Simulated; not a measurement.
# Ga12, r2SCAN: a self-consistent calculation at fixed positions

Program: an electronic-structure code (development build), plane waves with its own PAW datasets. The cell is a known structure type with other elements put in, then strained and with its atoms displaced. It was generated, and needn't be a real material.

## Input

Lengths are in Å, energies in eV and positions fractional. Keys for the starting density, mixing and convergence are left out.

```yaml
crystal:
  lattice:
    - [5.82434, 0.057158, -0.049167]
    - [0.057158, 5.856916, 0.03417]
    - [-0.049167, 0.03417, 5.885871]
  atoms:
    - { symbol: Ga, position: [0.999012, 0.999801, 0.020006] }
    - { symbol: Ga, position: [0.508847, 0.002768, 0.513597] }
    - { symbol: Ga, position: [0.501216, 0.493514, 0.000199] }
    - { symbol: Ga, position: [0.995204, 0.503863, 0.484788] }
    - { symbol: Ga, position: [0.37648, 0.373357, 0.376189] }
    - { symbol: Ga, position: [0.111181, 0.625669, 0.895182] }
    - { symbol: Ga, position: [0.876917, 0.099709, 0.625233] }
    - { symbol: Ga, position: [0.618323, 0.884592, 0.110106] }
    - { symbol: Ga, position: [0.621133, 0.610221, 0.620287] }
    - { symbol: Ga, position: [0.88066, 0.37809, 0.116856] }
    - { symbol: Ga, position: [0.105855, 0.89272, 0.384434] }
    - { symbol: Ga, position: [0.384963, 0.112693, 0.885902] }
kpoints:
  mp_grid: { grid: [3, 3, 3], shift: [0.5, 0.5, 0.5] }
magnetization:
  spin_polarized: false
scf:
  occupations: { method: gaussian, width: 0.0482 }
  lower_state_search: "off"
hamiltonian:
  pseudopotentials: { kind: paw }
  xc: r2scan
basis:
  ecutwfc: 500
```

## Result

- Free energy: -45478.8262 eV per cell, -3789.9022 eV per atom (its zero depends on the PAW datasets)
- Energy extrapolated to zero smearing: -45478.8206 eV per cell
- Valence electrons: 156
- k-points at the start of the run: 14
- Spin: not polarised

Electrons near each atom are the smooth valence density's integral over a sphere (radii in Å: Ga 1.40). The spheres may overlap, only waves up to 11 Å⁻¹ are summed, and the values aren't ionic charges.

| Atom | Electrons |
|---|---|
| Ga 1 | 12.61 |
| Ga 2 | 12.50 |
| Ga 3 | 12.51 |
| Ga 4 | 12.43 |
| Ga 5 | 12.20 |
| Ga 6 | 12.14 |
| Ga 7 | 12.24 |
| Ga 8 | 12.20 |
| Ga 9 | 12.18 |
| Ga 10 | 12.25 |
| Ga 11 | 12.25 |
| Ga 12 | 12.24 |

Long-wave Fourier components of the smooth valence density, as its integral over the cell times exp(-iG·r), in electrons:

| h k l | d, Å | Re | Im |
|---|---|---|---|
| 0 0 1 | 5.885 | 1.94 | -1.73 |
| 0 1 0 | 5.856 | 2.43 | -0.48 |
| 1 0 0 | 5.823 | 0.89 | 2.60 |
| 0 1 1 | 4.176 | -2.15 | 1.70 |
| 1 0 -1 | 4.175 | 1.11 | 2.93 |
| 1 1 0 | 4.170 | -0.29 | 2.87 |
| 0 1 -1 | 4.127 | 1.12 | -1.45 |
| 1 0 1 | 4.104 | -2.12 | -4.73 |
| 1 -1 0 | 4.089 | 1.70 | -2.17 |
| 1 1 -1 | 3.409 | 7.88 | -0.43 |
| 1 1 1 | 3.397 | 8.26 | -1.08 |
| 1 -1 -1 | 3.390 | 5.00 | 1.54 |
| 1 -1 1 | 3.326 | 5.61 | -0.99 |
| 0 0 2 | 2.942 | 43.5 | -2.33 |

This state isn't known to be the ground state.
